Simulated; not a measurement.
# Dy2P2As8, a composed functional: a self-consistent calculation at fixed positions

Program: an electronic-structure code (development build), plane waves with its own PAW datasets. The cell is a known structure type with other elements put in, at an estimated volume. It was generated, and needn't be a real material.

## Input

Lengths are in Å, energies in eV and positions fractional. Keys for the starting density, mixing and convergence are left out.

```yaml
crystal:
  lattice:
    - [-4.129112, 4.129112, 3.61079]
    - [4.129112, -4.129112, 3.61079]
    - [4.129112, 4.129112, -3.61079]
  atoms:
    - { symbol: Dy, position: [0.875, 0.125, 0.75] }
    - { symbol: Dy, position: [0.125, 0.875, 0.25] }
    - { symbol: P, position: [0.625, 0.375, 0.25] }
    - { symbol: P, position: [0.375, 0.625, 0.75] }
    - { symbol: As, position: [0.2922, 0.2162, 0.076] }
    - { symbol: As, position: [0.2162, 0.6402, 0.924] }
    - { symbol: As, position: [0.6402, 0.2162, 0.424] }
    - { symbol: As, position: [0.2162, 0.2922, 0.576] }
    - { symbol: As, position: [0.7078, 0.7838, 0.924] }
    - { symbol: As, position: [0.7838, 0.7078, 0.424] }
    - { symbol: As, position: [0.3598, 0.7838, 0.576] }
    - { symbol: As, position: [0.7838, 0.3598, 0.076] }
kpoints:
  mp_grid: { grid: [4, 4, 3], shift: [0.0, 0.0, 0.0] }
magnetization:
  spin_polarized: false
scf:
  occupations: { method: fermi_dirac, width: 0.0843 }
  lower_state_search: standard
hamiltonian:
  pseudopotentials: { kind: paw }
  xc: { exchange: r2scan, correlation: pbe }
basis:
  ecutwfc: 500
```

## Result

- Free energy: -61637.7303 eV per cell, -5136.4775 eV per atom (its zero depends on the PAW datasets)
- Energy extrapolated to zero smearing: -61637.5248 eV per cell
- Valence electrons: 170
- k-points at the start of the run: 17
- Spin: not polarised

Electrons near each atom are the smooth valence density's integral over a sphere (radii in Å: Dy 1.40, P 1.39, As 1.40). The spheres may overlap, only waves up to 11 Å⁻¹ are summed, and the values aren't ionic charges.

| Atom | Electrons |
|---|---|
| Dy 1 | 18.01 |
| Dy 2 | 18.01 |
| P 3 | 8.41 |
| P 4 | 8.41 |
| As 5 | 14.70 |
| As 6 | 14.70 |
| As 7 | 14.70 |
| As 8 | 14.70 |
| As 9 | 14.70 |
| As 10 | 14.70 |
| As 11 | 14.70 |
| As 12 | 14.70 |

Long-wave Fourier components of the smooth valence density, as its integral over the cell times exp(-iG·r), in electrons:

| h k l | d, Å | Re | Im |
|---|---|---|---|
| 1 -1 0 | 5.839 | 0.02 | 0.00 |
| 0 1 0 | 5.436 | 6.26 | 0.00 |
| 0 1 -1 | 5.436 | -6.24 | 0.00 |
| 1 0 0 | 5.436 | 6.26 | 0.00 |
| 1 0 -1 | 5.436 | 6.24 | 0.00 |
| 1 -1 1 | 4.129 | -56.3 | 0.00 |
| 1 -1 -1 | 4.129 | 56.3 | 0.00 |
| 0 1 1 | 3.288 | -8.52 | 0.00 |
| 1 0 1 | 3.288 | 8.52 | 0.00 |
| 1 0 -2 | 3.288 | 8.46 | 0.00 |
| 1 -2 0 | 3.288 | 8.54 | 0.00 |
| 1 -2 1 | 3.288 | 8.46 | 0.00 |
| 2 -1 0 | 3.288 | 8.54 | 0.00 |
| 2 -1 -1 | 3.288 | -8.46 | 0.00 |

This state isn't known to be the ground state.
